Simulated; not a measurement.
# Ag2Cd2, r2SCAN: a self-consistent calculation at fixed positions

Program: an electronic-structure code (development build), plane waves with its own PAW datasets. The cell is strained, with displaced atoms. It was generated, and needn't be a real material.

## Input

Lengths are in Å, energies in eV and positions fractional. Keys for the starting density, mixing and convergence are left out.

```yaml
crystal:
  lattice:
    - [6.591874, 0.170041, -0.051033]
    - [0.085021, 3.399692, 0.012517]
    - [-0.025517, 0.012517, 3.374723]
  atoms:
    - { symbol: Ag, position: [0.01299, 0.992239, 0.11858] }
    - { symbol: Ag, position: [0.505857, 0.05334, 0.943216] }
    - { symbol: Cd, position: [0.22488, 0.54603, 0.59557] }
    - { symbol: Cd, position: [0.750872, 0.53401, 0.481457] }
kpoints:
  mp_grid: { grid: [3, 5, 5], shift: [0.5, 0.0, 0.0] }
magnetization:
  spin_polarized: false
scf:
  occupations: { method: fermi_dirac }
  lower_state_search: "off"
hamiltonian:
  pseudopotentials: { kind: paw }
  xc: r2scan
basis:
  ecutwfc: 500
```

## Result

- Free energy: -31744.1026 eV per cell, -7936.0257 eV per atom (its zero depends on the PAW datasets)
- Energy extrapolated to zero smearing: -31744.0910 eV per cell
- Valence electrons: 78
- k-points at the start of the run: 38
- Spin: not polarised

Electrons near each atom are the smooth valence density's integral over a sphere (radii in Å: Ag 1.40, Cd 1.40). The spheres may overlap, only waves up to 11 Å⁻¹ are summed, and the values aren't ionic charges.

| Atom | Electrons |
|---|---|
| Ag 1 | 18.20 |
| Ag 2 | 18.09 |
| Cd 3 | 18.87 |
| Cd 4 | 18.80 |

Long-wave Fourier components of the smooth valence density, as its integral over the cell times exp(-iG·r), in electrons:

| h k l | d, Å | Re | Im |
|---|---|---|---|
| 1 0 0 | 6.585 | 2.90 | -0.55 |
| 0 1 0 | 3.396 | -1.46 | 3.39 |
| 0 0 1 | 3.374 | -3.48 | 2.00 |
| 2 0 0 | 3.292 | -1.12 | -7.46 |
| 1 1 0 | 3.083 | -0.31 | 4.50 |
| 1 0 -1 | 3.022 | -12.7 | 9.14 |
| 1 0 1 | 2.984 | 3.80 | -14.5 |
| 1 -1 0 | 2.958 | -2.57 | -6.36 |
| 2 1 0 | 2.426 | 42.5 | -7.60 |
| 0 1 1 | 2.403 | 36.6 | -16.3 |
| 0 1 -1 | 2.384 | 36.3 | 0.56 |
| 2 0 -1 | 2.375 | 35.7 | 8.77 |
| 2 0 1 | 2.338 | 37.3 | -7.06 |
| 2 -1 0 | 2.306 | 38.8 | 8.80 |

This state isn't known to be the ground state.
